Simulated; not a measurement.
# Pr2K2Te4, PBE +U: a self-consistent calculation at fixed positions

Program: an electronic-structure code (development build), plane waves with its own PAW datasets. The cell matches entry 1533751 of the Crystallography Open Database, at 0.982 times its volume per atom.

## Input

Lengths are in Å, energies in eV and positions fractional. Keys for the starting density, mixing and convergence are left out.

```yaml
crystal:
  lattice:
    - [0.0, 2.63820225, 16.16693791]
    - [4.56948725, 0.0, 0.0]
    - [0.0, -2.63819231, 8.08346896]
  atoms:
    - { symbol: Pr, position: [0.0, 0.0, 0.0], spin: 2.0 }
    - { symbol: Pr, position: [0.5, 0.5, 0.0], spin: -2.0 }
    - { symbol: K, position: [0.0, 0.5, 0.5] }
    - { symbol: K, position: [0.5, 0.0, 0.5] }
    - { symbol: Te, position: [0.26121, 0.0, 0.26121] }
    - { symbol: Te, position: [0.76121, 0.5, 0.26121] }
    - { symbol: Te, position: [0.23879, 0.5, 0.73879] }
    - { symbol: Te, position: [0.73879, 0.0, 0.73879] }
kpoints:
  mp_grid: { grid: [3, 4, 5], shift: [0.0, 0.5, 0.5] }
magnetization:
  spin_polarized: true
scf:
  occupations: { method: fermi_dirac }
hamiltonian:
  pseudopotentials: { kind: paw }
  xc: pbe
  hubbard:
    projectors: all-electron-ortho-atomic
    sites: [{ species: Pr, l: f, u_eff: 2.18 }]
basis:
  ecutwfc: 420
```

## Result

- Free energy: -44875.1044 eV per cell, -5609.3881 eV per atom (its zero depends on the PAW datasets)
- Energy extrapolated to zero smearing: -44875.1031 eV per cell
- Valence electrons: 108
- k-points at the start of the run: 30 (the crystal's symmetry wasn't imposed)
- Spin: collinear
- Total spin moment of the cell: about 0.0 μB

Electrons near each atom are the smooth valence density's integral over a sphere (radii in Å: Pr 1.40, K 1.40, Te 1.40). The spheres may overlap, only waves up to 11 Å⁻¹ are summed, and the values aren't ionic charges. The spin moments are the program's own, from other spheres that don't overlap.

| Atom | Electrons | Spin moment, μB |
|---|---|---|
| Pr 1 | 10.33 | 2.04 |
| Pr 2 | 10.33 | -2.04 |
| K 3 | 7.84 | 0.00 |
| K 4 | 7.84 | 0.00 |
| Te 5 | 14.23 | 0.01 |
| Te 6 | 14.23 | -0.01 |
| Te 7 | 14.23 | -0.01 |
| Te 8 | 14.23 | 0.01 |

Long-wave Fourier components of the smooth valence density, as its integral over the cell times exp(-iG·r), in electrons:

| h k l | d, Å | Re | Im |
|---|---|---|---|
| 2 0 1 | 8.084 | 18.8 | 0.00 |
| 4 0 2 | 4.042 | -14.8 | 0.00 |
| 0 0 1 | 3.906 | -0.52 | 0.00 |
| 1 1 0 | 3.906 | -0.51 | 0.00 |
| 1 -1 0 | 3.906 | -0.51 | 0.00 |
| 2 0 0 | 3.762 | -18.0 | 0.00 |
| 1 1 1 | 3.762 | -18.0 | 0.00 |
| 1 -1 1 | 3.762 | -18.0 | 0.00 |
| 3 1 1 | 3.314 | 63.0 | 0.00 |
| 3 -1 1 | 3.314 | 63.0 | 0.00 |
| 2 0 2 | 3.314 | 63.0 | 0.00 |
| 4 0 1 | 3.066 | -12.1 | 0.00 |
| 3 1 2 | 3.066 | -12.0 | 0.00 |
| 3 -1 2 | 3.066 | -12.0 | 0.00 |

This state isn't known to be the ground state. An open f shell has many self-consistent states, and a run often ends in a higher one.
